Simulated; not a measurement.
# Ge2Lu, a composed functional: a self-consistent calculation at fixed positions

Program: an electronic-structure code (development build), plane waves with its own PAW datasets. The cell is a known structure type with other elements put in, then strained and with its atoms displaced. It was generated, and needn't be a real material.

## Input

Lengths are in Å, energies in eV and positions fractional. Keys for the starting density, mixing and convergence are left out.

```yaml
crystal:
  lattice:
    - [3.883674, 0.045014, 0.032105]
    - [-1.902853, 3.298032, 0.028213]
    - [0.03468, 0.055212, 4.154636]
  atoms:
    - { symbol: Ge, position: [0.360602, 0.694091, 0.521447] }
    - { symbol: Ge, position: [0.666583, 0.306989, 0.492676] }
    - { symbol: Lu, position: [0.968507, 0.97387, 0.99554] }
kpoints:
  mp_grid: { grid: [5, 5, 4], shift: [0.5, 0.5, 0.5] }
magnetization:
  spin_polarized: false
scf:
  occupations: { method: fermi_dirac }
  lower_state_search: "off"
hamiltonian:
  pseudopotentials: { kind: paw }
  xc: { exchange: { b88: 0.78, rpw86: 0.22 }, correlation: vwn5 }
basis:
  ecutwfc: 420
```

## Result

- Free energy: -23548.3509 eV per cell, -7849.4503 eV per atom (its zero depends on the PAW datasets)
- Energy extrapolated to zero smearing: -23548.3203 eV per cell
- Valence electrons: 53
- k-points at the start of the run: 50
- Spin: not polarised

Electrons near each atom are the smooth valence density's integral over a sphere (radii in Å: Ge 1.40, Lu 1.40). The spheres may overlap, only waves up to 11 Å⁻¹ are summed, and the values aren't ionic charges.

| Atom | Electrons |
|---|---|
| Ge 1 | 13.81 |
| Ge 2 | 13.80 |
| Lu 3 | 23.00 |

Long-wave Fourier components of the smooth valence density, as its integral over the cell times exp(-iG·r), in electrons:

| h k l | d, Å | Re | Im |
|---|---|---|---|
| 0 0 1 | 4.153 | -2.48 | 1.57 |
| 1 0 0 | 3.385 | 6.13 | 4.66 |
| 0 1 0 | 3.319 | 10.8 | 3.01 |
| 1 -1 0 | 3.318 | 6.42 | 1.59 |
| 1 0 1 | 2.660 | 27.1 | 2.07 |
| 0 1 1 | 2.627 | 20.1 | 2.80 |
| 1 -1 1 | 2.593 | 24.3 | -0.13 |
| 1 -1 -1 | 2.592 | 27.1 | -0.35 |
| 1 0 -1 | 2.589 | 24.2 | 2.28 |
| 0 1 -1 | 2.560 | 22.9 | 2.40 |
| 0 0 2 | 2.077 | 27.6 | -0.58 |
| 1 1 0 | 1.942 | 25.2 | 3.09 |
| 2 -1 0 | 1.941 | 25.9 | 0.40 |
| 1 -2 0 | 1.904 | 25.3 | -2.62 |

This state isn't known to be the ground state.
